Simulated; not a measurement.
# TbO2Rb, r2SCAN50: a self-consistent calculation at fixed positions

Program: an electronic-structure code (development build), plane waves with its own PAW datasets. The cell is a known structure type with other elements put in, at an estimated volume. It was generated, and needn't be a real material.

## Input

Lengths are in Å, energies in eV and positions fractional. Keys for the starting density, mixing and convergence are left out.

```yaml
crystal:
  lattice:
    - [3.480197, 0.0, 0.0]
    - [-1.740098, 3.01394, 0.0]
    - [-1.740098, 1.004647, 6.401943]
  atoms:
    - { symbol: Tb, position: [0.5, 0.5, 0.5], spin: 6.0 }
    - { symbol: O, position: [0.22, 0.78, 0.66] }
    - { symbol: O, position: [0.78, 0.22, 0.34] }
    - { symbol: Rb, position: [0.0, 0.0, 0.0] }
kpoints:
  mp_grid: { grid: [4, 4, 2], shift: [0, 0, 0] }
magnetization:
  spin_polarized: true
scf:
  occupations: { method: gaussian, width: 0.1264 }
hamiltonian:
  pseudopotentials: { kind: paw }
  xc: r2scan50
basis:
  ecutwfc: 500
```

## Result

The hybrid ran on the mesh above. Its free energy and density were then corrected to a 6×6×3 mesh, by adding the change that an r2SCAN run showed between the two meshes.

- Free energy: -14371.2264 eV per cell, -3592.8066 eV per atom (its zero depends on the PAW datasets)
- Valence electrons: 40
- k-points at the start of the run: 14
- Spin: collinear
- Total spin moment of the cell: about 6.0 μB

Electrons near each atom are the smooth valence density's integral over a sphere (radii in Å: Tb 1.40, O 0.95, Rb 1.40). The spheres may overlap, only waves up to 11 Å⁻¹ are summed, and the values aren't ionic charges. The spin moments are the program's own, from other spheres that don't overlap.

| Atom | Electrons | Spin moment, μB |
|---|---|---|
| Tb 1 | 16.92 | 5.94 |
| O 2 | 5.80 | -0.02 |
| O 3 | 5.80 | -0.02 |
| Rb 4 | 7.50 | 0.00 |

Long-wave Fourier components of the smooth valence density, as its integral over the cell times exp(-iG·r), in electrons:

| h k l | d, Å | Re | Im |
|---|---|---|---|
| 0 0 1 | 6.402 | -15.5 | 0.00 |
| 0 0 2 | 3.201 | 12.4 | 0.00 |
| 0 1 0 | 2.978 | -5.56 | 0.00 |
| 1 0 0 | 2.978 | -5.56 | 0.00 |
| 1 -1 -1 | 2.978 | -5.56 | 0.00 |
| 1 0 -1 | 2.876 | 6.65 | 0.00 |
| 1 -1 0 | 2.876 | 6.65 | 0.00 |
| 0 1 1 | 2.876 | 6.65 | 0.00 |
| 1 0 1 | 2.553 | 19.4 | 0.00 |
| 0 1 -1 | 2.553 | 19.4 | 0.00 |
| 1 -1 -2 | 2.553 | 19.4 | 0.00 |
| 0 1 2 | 2.371 | -0.45 | 0.00 |
| 1 0 -2 | 2.371 | -0.45 | 0.00 |
| 1 -1 1 | 2.371 | -0.45 | 0.00 |

This state isn't known to be the ground state. A hybrid can settle in a wrong state on a partly filled d or f shell, so these values are doubtful.
